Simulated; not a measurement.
# YPd2Sn, a composed functional: a self-consistent calculation at fixed positions

Program: an electronic-structure code (development build), plane waves with its own PAW datasets. The cell is strained, with displaced atoms. It was generated, and needn't be a real material.

## Input

Lengths are in Å, energies in eV and positions fractional. Keys for the starting density, mixing and convergence are left out.

```yaml
crystal:
  lattice:
    - [0.035341, 3.338394, 3.370152]
    - [3.418616, 0.005566, 3.399927]
    - [3.371785, 3.321338, 0.052397]
  atoms:
    - { symbol: "Y", position: [0.492338, 0.500645, 0.45711] }
    - { symbol: Pd, position: [0.387358, 0.221693, 0.187564] }
    - { symbol: Pd, position: [0.734305, 0.781442, 0.746794] }
    - { symbol: Sn, position: [0.028441, 0.000408, 0.948156] }
kpoints:
  mp_grid: { grid: [3, 3, 3], shift: [0, 0, 0] }
magnetization:
  spin_polarized: false
scf:
  occupations: { method: cold, width: 0.0103 }
hamiltonian:
  pseudopotentials: { kind: paw }
  xc:
    exchange: pbe
    correlation: pbe
    exx: [{ coeff: 0.349, omega: 0.498 }, { coeff: 0.044 }]
basis:
  ecutwfc: 420
```

## Result

The hybrid ran on the mesh above. Its free energy and density were then corrected to a 5×5×5 mesh, by adding the change that a PBE run showed between the two meshes.

- Free energy: -23837.8017 eV per cell, -5959.4504 eV per atom (its zero depends on the PAW datasets)
- Valence electrons: 61
- k-points at the start of the run: 14
- Spin: not polarised

Electrons near each atom are the smooth valence density's integral over a sphere (radii in Å: Y 1.40, Pd 1.40, Sn 1.40). The spheres may overlap, only waves up to 11 Å⁻¹ are summed, and the values aren't ionic charges.

| Atom | Electrons |
|---|---|
| Y 1 | 9.00 |
| Pd 2 | 17.56 |
| Pd 3 | 17.48 |
| Sn 4 | 12.41 |

Long-wave Fourier components of the smooth valence density, as the integral over the cell of the density times exp(-iG·r), in electrons:

| h k l | d, Å | Re | Im |
|---|---|---|---|
| 1 1 1 | 3.909 | 6.28 | -1.25 |
| 0 1 0 | 3.900 | 8.33 | -0.04 |
| 1 0 0 | 3.855 | -8.92 | 2.69 |
| 0 0 1 | 3.829 | 7.85 | 2.40 |
| 0 1 1 | 3.377 | -9.07 | -0.22 |
| 1 1 0 | 3.358 | -7.80 | 7.99 |
| 1 0 1 | 3.327 | -9.49 | 7.41 |
| 1 2 1 | 2.411 | 28.7 | -1.60 |
| 1 -1 0 | 2.374 | 23.8 | -6.27 |
| 2 1 1 | 2.372 | 23.0 | -7.23 |
| 1 1 2 | 2.366 | 27.3 | 5.30 |
| 0 1 -1 | 2.355 | 27.7 | -7.02 |
| 1 0 -1 | 2.353 | 21.3 | -12.0 |
| 0 2 1 | 2.047 | -5.82 | -0.58 |

This state isn't known to be the ground state.
